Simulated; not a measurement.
# Ca4Br4S4, a composed functional: a self-consistent calculation at fixed positions

Program: an electronic-structure code (development build), plane waves with its own PAW datasets. The cell is a known structure type with other elements put in, at an estimated volume. It was generated, and needn't be a real material.

## Input

Lengths are in Å, energies in eV and positions fractional. Keys for the starting density, mixing and convergence are left out.

```yaml
crystal:
  lattice:
    - [8.081393, 0.0, 0.0]
    - [0.0, 9.57831, 0.0]
    - [0.0, 0.0, 3.884156]
  atoms:
    - { symbol: Ca, position: [0.1205, 0.1326, 0.25] }
    - { symbol: Ca, position: [0.8795, 0.8674, 0.75] }
    - { symbol: Ca, position: [0.6205, 0.3674, 0.25] }
    - { symbol: Ca, position: [0.3795, 0.6326, 0.75] }
    - { symbol: Br, position: [0.5133, 0.8227, 0.25] }
    - { symbol: Br, position: [0.4867, 0.1773, 0.75] }
    - { symbol: Br, position: [0.0133, 0.6773, 0.25] }
    - { symbol: Br, position: [0.9867, 0.3227, 0.75] }
    - { symbol: S, position: [0.8376, 0.0456, 0.25] }
    - { symbol: S, position: [0.1624, 0.9544, 0.75] }
    - { symbol: S, position: [0.3376, 0.4544, 0.25] }
    - { symbol: S, position: [0.6624, 0.5456, 0.75] }
kpoints:
  mp_grid: { grid: [3, 2, 5], shift: [0.5, 0.0, 0.0] }
magnetization:
  spin_polarized: false
scf:
  occupations: { method: fermi_dirac }
  lower_state_search: "off"
hamiltonian:
  pseudopotentials: { kind: paw }
  xc: { exchange: { slater: 0.17, rpbe: 0.83 }, correlation: pbe }
total_charge: 1
basis:
  ecutwfc: 420
```

## Result

- Free energy: -21905.9280 eV per cell, -1825.4940 eV per atom (its zero depends on the PAW datasets)
- Energy extrapolated to zero smearing: -21905.6624 eV per cell
- Valence electrons: 91
- k-points at the start of the run: 12
- Spin: not polarised

Electrons near each atom are the smooth valence density's integral over a sphere (radii in Å: Ca 1.40, Br 1.40, S 1.32). The spheres may overlap, only waves up to 11 Å⁻¹ are summed, and the values aren't ionic charges.

| Atom | Electrons |
|---|---|
| Ca 1 | 8.64 |
| Ca 2 | 8.64 |
| Ca 3 | 8.64 |
| Ca 4 | 8.64 |
| Br 5 | 5.97 |
| Br 6 | 5.97 |
| Br 7 | 5.97 |
| Br 8 | 5.97 |
| S 9 | 5.21 |
| S 10 | 5.21 |
| S 11 | 5.21 |
| S 12 | 5.21 |

Long-wave Fourier components of the smooth valence density, as its integral over the cell times exp(-iG·r), in electrons:

| h k l | d, Å | Re | Im |
|---|---|---|---|
| 1 1 0 | 6.177 | 16.4 | 0.00 |
| 1 -1 0 | 6.177 | 16.4 | 0.00 |
| 0 2 0 | 4.789 | -0.10 | 0.00 |
| 1 2 0 | 4.120 | -12.9 | 0.00 |
| 1 -2 0 | 4.120 | 12.9 | 0.00 |
| 2 0 0 | 4.041 | 12.1 | 0.00 |
| 2 1 0 | 3.723 | -13.5 | 0.00 |
| 2 -1 0 | 3.723 | 13.5 | 0.00 |
| 0 1 1 | 3.599 | -9.16 | 0.00 |
| 0 1 -1 | 3.599 | 9.16 | 0.00 |
| 1 1 1 | 3.288 | -0.79 | 0.00 |
| 1 1 -1 | 3.288 | 0.79 | 0.00 |
| 1 -1 1 | 3.288 | -0.79 | 0.00 |
| 1 -1 -1 | 3.288 | 0.79 | 0.00 |

This state isn't known to be the ground state.
